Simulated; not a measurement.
# Sn2Tl6Li4, PBE with spin-orbit coupling: a self-consistent calculation at fixed positions

Program: an electronic-structure code (development build), plane waves with its own PAW datasets. The cell is a known structure type with other elements put in, at an estimated volume. It was generated, and needn't be a real material.

## Input

Lengths are in Å, energies in eV and positions fractional. Keys for the starting density, mixing and convergence are left out.

```yaml
crystal:
  lattice:
    - [0.0, 7.507256, 0.0]
    - [6.515787, -3.753628, 0.0]
    - [4.159426, 0.0, -6.933417]
  atoms:
    - { symbol: Sn, position: [0.15932, 0.4856, 0.8429] }
    - { symbol: Sn, position: [0.32628, 0.4856, 0.3429] }
    - { symbol: Tl, position: [0.18079, 0.20634, 0.7315] }
    - { symbol: Tl, position: [0.02555, 0.20634, 0.2315] }
    - { symbol: Tl, position: [0.53428, 0.86988, 0.7212] }
    - { symbol: Tl, position: [0.3356, 0.86988, 0.2212] }
    - { symbol: Tl, position: [0.85252, 0.53364, 0.7492] }
    - { symbol: Tl, position: [0.68112, 0.53364, 0.2492] }
    - { symbol: Li, position: [0.496, 0.122, 0.84] }
    - { symbol: Li, position: [0.626, 0.122, 0.34] }
    - { symbol: Li, position: [0.783, 0.744, 0.897] }
    - { symbol: Li, position: [0.961, 0.744, 0.397] }
kpoints:
  mp_grid: { grid: [3, 3, 3], shift: [0.0, 0.0, 0.5] }
magnetization:
  noncollinear: true
  spin_orbit: true
scf:
  occupations: { method: gaussian, width: 0.1019 }
hamiltonian:
  pseudopotentials: { kind: paw_fr }
  xc: pbe
basis:
  ecutwfc: 420
```

## Result

- Free energy: -81745.5648 eV per cell, -6812.1304 eV per atom (its zero depends on the PAW datasets)
- Energy extrapolated to zero smearing: -81745.5477 eV per cell
- Valence electrons: 118
- k-points at the start of the run: 10
- Spin: spinor wavefunctions, with every site's spin moment under 0.01 μB

Electrons near each atom are the smooth valence density's integral over a sphere (radii in Å: Sn 1.40, Tl 1.40, Li 1.40). The spheres may overlap, only waves up to 11 Å⁻¹ are summed, and the values aren't ionic charges.

| Atom | Electrons |
|---|---|
| Sn 1 | 12.53 |
| Sn 2 | 12.53 |
| Tl 3 | 11.40 |
| Tl 4 | 11.40 |
| Tl 5 | 11.43 |
| Tl 6 | 11.43 |
| Tl 7 | 11.45 |
| Tl 8 | 11.45 |
| Li 9 | 2.70 |
| Li 10 | 2.70 |
| Li 11 | 2.81 |
| Li 12 | 2.81 |

Long-wave Fourier components of the smooth valence density, as its integral over the cell times exp(-iG·r), in electrons:

| h k l | d, Å | Re | Im |
|---|---|---|---|
| 1 0 0 | 6.232 | 0.76 | -16.1 |
| 1 -1 0 | 6.232 | 0.76 | 16.1 |
| 0 1 0 | 5.588 | -20.4 | -1.11 |
| 1 0 1 | 5.482 | 3.87 | 7.58 |
| 1 -1 -1 | 5.482 | -3.87 | 7.58 |
| 1 0 -1 | 4.088 | 7.12 | -7.31 |
| 1 -1 1 | 4.088 | -7.12 | -7.31 |
| 0 1 2 | 4.012 | 8.78 | -17.2 |
| 1 1 1 | 3.759 | -10.9 | -38.1 |
| 1 -2 -1 | 3.759 | 10.9 | -38.1 |
| 2 -1 0 | 3.754 | 37.0 | 0.00 |
| 1 0 2 | 3.484 | 8.01 | 7.26 |
| 1 -1 -2 | 3.484 | 8.01 | -7.26 |
| 0 0 2 | 3.467 | -53.8 | 14.5 |

This state isn't known to be the ground state.
